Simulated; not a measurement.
# Mn4As4, LDA +U: a self-consistent calculation at fixed positions

Program: an electronic-structure code (development build), plane waves with its own PAW datasets. The cell is a known structure type with other elements put in, at an estimated volume. It was generated, and needn't be a real material.

## Input

Lengths are in Å, energies in eV and positions fractional. Keys for the starting density, mixing and convergence are left out.

```yaml
crystal:
  lattice:
    - [5.61281809, 0.0, 0.0]
    - [0.0, 6.21721583, 0.0]
    - [0.0, 0.0, 3.47823197]
  atoms:
    - { symbol: Mn, position: [0.0033, 0.1993, 0.25], spin: 4.5, spin_axis: [0.44721, 0.0, 0.89443] }
    - { symbol: Mn, position: [0.9967, 0.8007, 0.75], spin: 4.5, spin_axis: [0.44721, 0.0, -0.89443] }
    - { symbol: Mn, position: [0.5033, 0.3007, 0.25], spin: 4.5, spin_axis: [0.44721, 0.0, 0.89443] }
    - { symbol: Mn, position: [0.4967, 0.6993, 0.75], spin: 4.5, spin_axis: [0.44721, 0.0, -0.89443] }
    - { symbol: As, position: [0.1992, 0.5773, 0.25] }
    - { symbol: As, position: [0.8008, 0.4227, 0.75] }
    - { symbol: As, position: [0.6992, 0.9227, 0.25] }
    - { symbol: As, position: [0.3008, 0.0773, 0.75] }
kpoints:
  mp_grid: { grid: [3, 3, 5], shift: [0.5, 0.0, 0.0] }
magnetization:
  noncollinear: true
  spin_orbit: false
scf:
  occupations: { method: fermi_dirac, width: 0.1003 }
hamiltonian:
  pseudopotentials: { kind: paw }
  xc: lda
  hubbard:
    projectors: all-electron-ortho-atomic
    sites: [{ species: Mn, l: d, u_eff: 1.0 }]
basis:
  ecutwfc: 420
```

## Result

- Free energy: -34457.9492 eV per cell, -4307.2436 eV per atom (its zero depends on the PAW datasets)
- Energy extrapolated to zero smearing: -34457.8654 eV per cell
- Valence electrons: 120
- k-points at the start of the run: 18
- Spin: spinor wavefunctions
- Total spin moment of the cell: about (4.7, 0.0, 0.0) μB

Electrons near each atom are the smooth valence density's integral over a sphere (radii in Å: Mn 1.40, As 1.40). The spheres may overlap, only waves up to 11 Å⁻¹ are summed, and the values aren't ionic charges. The spin moments are the program's own, under a smooth weight round each atom that overlaps its neighbours', so an atom can show some of a neighbour's spin and they needn't add up to the total.

| Atom | Electrons | Spin moment (x, y, z), μB |
|---|---|---|
| Mn 1 | 14.67 | 1.15, 0.00, 2.38 |
| Mn 2 | 14.67 | 1.15, 0.00, -2.38 |
| Mn 3 | 14.67 | 1.15, 0.00, 2.38 |
| Mn 4 | 14.67 | 1.15, 0.00, -2.38 |
| As 5 | 14.34 | -0.03, 0.00, 0.01 |
| As 6 | 14.34 | -0.03, 0.00, -0.01 |
| As 7 | 14.34 | -0.03, 0.00, 0.01 |
| As 8 | 14.34 | -0.03, 0.00, -0.01 |

Eigenvalues of the Hubbard occupation matrices (spin and orbital together):

- Mn 1 3d: 0.20 0.24 0.32 0.34 0.36 0.77 0.82 0.91 0.93 0.96
- Mn 2 3d: 0.20 0.24 0.32 0.34 0.36 0.77 0.82 0.91 0.93 0.96
- Mn 3 3d: 0.20 0.24 0.32 0.34 0.36 0.77 0.82 0.91 0.93 0.96
- Mn 4 3d: 0.20 0.24 0.32 0.34 0.36 0.77 0.82 0.91 0.93 0.96

Long-wave Fourier components of the smooth valence density, as its integral over the cell times exp(-iG·r), in electrons:

| h k l | d, Å | Re | Im |
|---|---|---|---|
| 1 1 0 | 4.166 | 2.03 | 0.00 |
| 1 -1 0 | 4.166 | 2.03 | 0.00 |
| 0 2 0 | 3.109 | -11.0 | 0.00 |
| 0 1 1 | 3.035 | -20.9 | 0.00 |
| 0 1 -1 | 3.035 | 20.9 | 0.00 |
| 2 0 0 | 2.806 | 8.85 | 0.00 |
| 1 2 0 | 2.719 | -29.9 | 0.00 |
| 1 -2 0 | 2.719 | 29.9 | 0.00 |
| 1 1 1 | 2.670 | 30.9 | 0.00 |
| 1 1 -1 | 2.670 | -30.9 | 0.00 |
| 1 -1 1 | 2.670 | 30.9 | 0.00 |
| 1 -1 -1 | 2.670 | -30.9 | 0.00 |
| 2 1 0 | 2.558 | 8.54 | 0.00 |
| 2 -1 0 | 2.558 | -8.54 | 0.00 |

This state isn't known to be the ground state.
